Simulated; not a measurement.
# Yb4H8, PBE: a self-consistent calculation at fixed positions

Program: an electronic-structure code (development build), plane waves with its own PAW datasets. The cell is disordered. It was generated, and needn't be a real material.

## Input

Lengths are in Å, energies in eV and positions fractional. Keys for the starting density, mixing and convergence are left out.

```yaml
crystal:
  lattice:
    - [5.261349, 0.358258, 0.703652]
    - [-0.649847, 5.1288, -0.008641]
    - [0.058919, 2.154506, 5.963672]
  atoms:
    - { symbol: Yb, position: [0.139628, 0.915696, 0.132307] }
    - { symbol: Yb, position: [0.535313, 0.458192, 0.10174] }
    - { symbol: Yb, position: [0.755728, 0.126562, 0.720564] }
    - { symbol: Yb, position: [0.220829, 0.712843, 0.672595] }
    - { symbol: H, position: [0.630543, 0.58752, 0.602669] }
    - { symbol: H, position: [0.8723, 0.238196, 0.019022] }
    - { symbol: H, position: [0.936624, 0.305145, 0.195136] }
    - { symbol: H, position: [0.97918, 0.549428, 0.038575] }
    - { symbol: H, position: [0.129173, 0.120121, 0.409438] }
    - { symbol: H, position: [0.819684, 0.775601, 0.571877] }
    - { symbol: H, position: [0.520951, 0.089482, 0.449936] }
    - { symbol: H, position: [0.635062, 0.497361, 0.43405] }
kpoints:
  mp_grid: { grid: [4, 4, 3], shift: [0.5, 0.5, 0.0] }
magnetization:
  spin_polarized: false
scf:
  occupations: { method: fermi_dirac }
  lower_state_search: "off"
hamiltonian:
  pseudopotentials: { kind: paw }
  xc: pbe
basis:
  ecutwfc: 420
```

## Result

- Free energy: -55305.0958 eV per cell, -4608.7580 eV per atom (its zero depends on the PAW datasets)
- Energy extrapolated to zero smearing: -55304.9150 eV per cell
- Valence electrons: 104
- k-points at the start of the run: 24
- Spin: not polarised

Electrons near each atom are the smooth valence density's integral over a sphere (radii in Å: Yb 1.40, H 0.66). The spheres may overlap, only waves up to 11 Å⁻¹ are summed, and the values aren't ionic charges.

| Atom | Electrons |
|---|---|
| Yb 1 | 22.05 |
| Yb 2 | 22.04 |
| Yb 3 | 22.02 |
| Yb 4 | 22.05 |
| H 5 | 0.58 |
| H 6 | 0.65 |
| H 7 | 0.56 |
| H 8 | 0.64 |
| H 9 | 0.60 |
| H 10 | 0.61 |
| H 11 | 0.62 |
| H 12 | 0.61 |

Long-wave Fourier components of the smooth valence density, as its integral over the cell times exp(-iG·r), in electrons:

| h k l | d, Å | Re | Im |
|---|---|---|---|
| 0 0 1 | 5.871 | 15.6 | 9.95 |
| 1 0 0 | 5.218 | -1.32 | -8.26 |
| 0 1 0 | 4.838 | 6.45 | 8.97 |
| 0 1 1 | 4.602 | -5.89 | 3.51 |
| 1 0 1 | 4.322 | -17.0 | 3.18 |
| 1 -1 0 | 3.777 | -11.5 | -13.2 |
| 1 0 -1 | 3.582 | 4.55 | -6.23 |
| 1 1 1 | 3.511 | -7.29 | -4.64 |
| 1 -1 -1 | 3.395 | 52.4 | 18.4 |
| 1 1 0 | 3.356 | 62.1 | 11.5 |
| 0 1 -1 | 3.223 | -3.87 | -11.0 |
| 0 1 2 | 3.019 | -0.23 | 1.22 |
| 1 -1 1 | 2.996 | -8.22 | -53.4 |
| 0 0 2 | 2.936 | -18.2 | -51.2 |

This state isn't known to be the ground state.
